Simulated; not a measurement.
# Nb3CsO10Sr2, a composed functional +U: a self-consistent calculation at fixed positions

Program: an electronic-structure code (development build), plane waves with its own PAW datasets. The cell is strained, with displaced atoms. It was generated, and needn't be a real material.

## Input

Lengths are in Å, energies in eV and positions fractional. Keys for the starting density, mixing and convergence are left out.

```yaml
crystal:
  lattice:
    - [3.82305032, 0.13794043, 0.01572524]
    - [0.13794043, 3.90041226, 0.18605976]
    - [0.0620285, 0.73391642, 15.29685134]
  atoms:
    - { symbol: Nb, position: [0.99816645, 0.99458678, 0.28186683] }
    - { symbol: Nb, position: [0.99130182, 0.00222855, 0.71537906] }
    - { symbol: Cs, position: [0.49867258, 0.49629545, 0.49979357] }
    - { symbol: Nb, position: [0.00207251, 0.99923116, 0.99903305] }
    - { symbol: O, position: [0.99890889, 0.9938953, 0.12887508] }
    - { symbol: O, position: [0.99669544, 0.00892175, 0.87049723] }
    - { symbol: O, position: [0.00610771, 0.49719685, 0.99866584] }
    - { symbol: O, position: [0.48922591, 0.99101217, 0.99911329] }
    - { symbol: Sr, position: [0.50243383, 0.49964782, 0.14455] }
    - { symbol: Sr, position: [0.50451087, 0.50266422, 0.85519063] }
    - { symbol: O, position: [0.00382617, 0.99887421, 0.38938942] }
    - { symbol: O, position: [0.99600754, 0.99060895, 0.60947735] }
    - { symbol: O, position: [0.99634521, 0.491051, 0.25929298] }
    - { symbol: O, position: [0.49122304, 0.00874604, 0.25953256] }
    - { symbol: O, position: [0.99759961, 0.49158904, 0.74281162] }
    - { symbol: O, position: [0.49130844, 0.99570583, 0.74232985] }
kpoints:
  mp_grid: { grid: [5, 5, 2], shift: [0.0, 0.0, 0.5] }
magnetization:
  spin_polarized: false
scf:
  occupations: { method: fermi_dirac }
  lower_state_search: "off"
hamiltonian:
  pseudopotentials: { kind: paw }
  xc: { exchange: pbe, correlation: lda }
  hubbard:
    projectors: all-electron-ortho-atomic
    sites: [{ species: Nb, l: d, u_eff: 1.0 }]
basis:
  ecutwfc: 420
```

## Result

- Free energy: -32470.4085 eV per cell, -2029.4005 eV per atom (its zero depends on the PAW datasets)
- Energy extrapolated to zero smearing: -32470.4085 eV per cell
- Valence electrons: 128
- k-points at the start of the run: 25
- Spin: not polarised

Electrons near each atom are the smooth valence density's integral over a sphere (radii in Å: Nb 1.40, Cs 1.40, O 0.95, Sr 1.40). The spheres may overlap, only waves up to 11 Å⁻¹ are summed, and the values aren't ionic charges.

| Atom | Electrons |
|---|---|
| Nb 1 | 12.86 |
| Nb 2 | 12.86 |
| Cs 3 | 6.71 |
| Nb 4 | 12.41 |
| O 5 | 5.78 |
| O 6 | 5.78 |
| O 7 | 5.87 |
| O 8 | 5.92 |
| Sr 9 | 8.11 |
| Sr 10 | 8.11 |
| O 11 | 5.92 |
| O 12 | 5.96 |
| O 13 | 5.86 |
| O 14 | 5.89 |
| O 15 | 5.84 |
| O 16 | 5.88 |

Eigenvalues of the Hubbard occupation matrices (for one spin):

- Nb 1 4d: 0.25 0.31 0.32 0.34 0.38
- Nb 2 4d: 0.24 0.31 0.32 0.34 0.39
- Nb 4 4d: 0.27 0.30 0.31 0.36 0.37

Long-wave Fourier components of the smooth valence density, as its integral over the cell times exp(-iG·r), in electrons:

| h k l | d, Å | Re | Im |
|---|---|---|---|
| 0 0 1 | 15.244 | 20.3 | 0.10 |
| 0 0 2 | 7.622 | -16.3 | 0.28 |
| 0 0 3 | 5.082 | 13.6 | 0.58 |
| 0 1 0 | 3.880 | 29.2 | -0.07 |
| 0 1 1 | 3.848 | 1.13 | 0.06 |
| 1 0 0 | 3.816 | 29.1 | -0.11 |
| 0 0 4 | 3.811 | 23.7 | 0.14 |
| 1 0 1 | 3.704 | 0.52 | -0.46 |
| 1 0 -1 | 3.699 | 1.65 | -0.46 |
| 0 1 -1 | 3.677 | 0.97 | 0.10 |
| 0 1 2 | 3.599 | -5.87 | 0.55 |
| 1 0 2 | 3.416 | -5.78 | -0.92 |
| 1 0 -2 | 3.408 | -6.26 | -0.74 |
| 0 1 -2 | 3.332 | -6.38 | 0.89 |

This state isn't known to be the ground state.
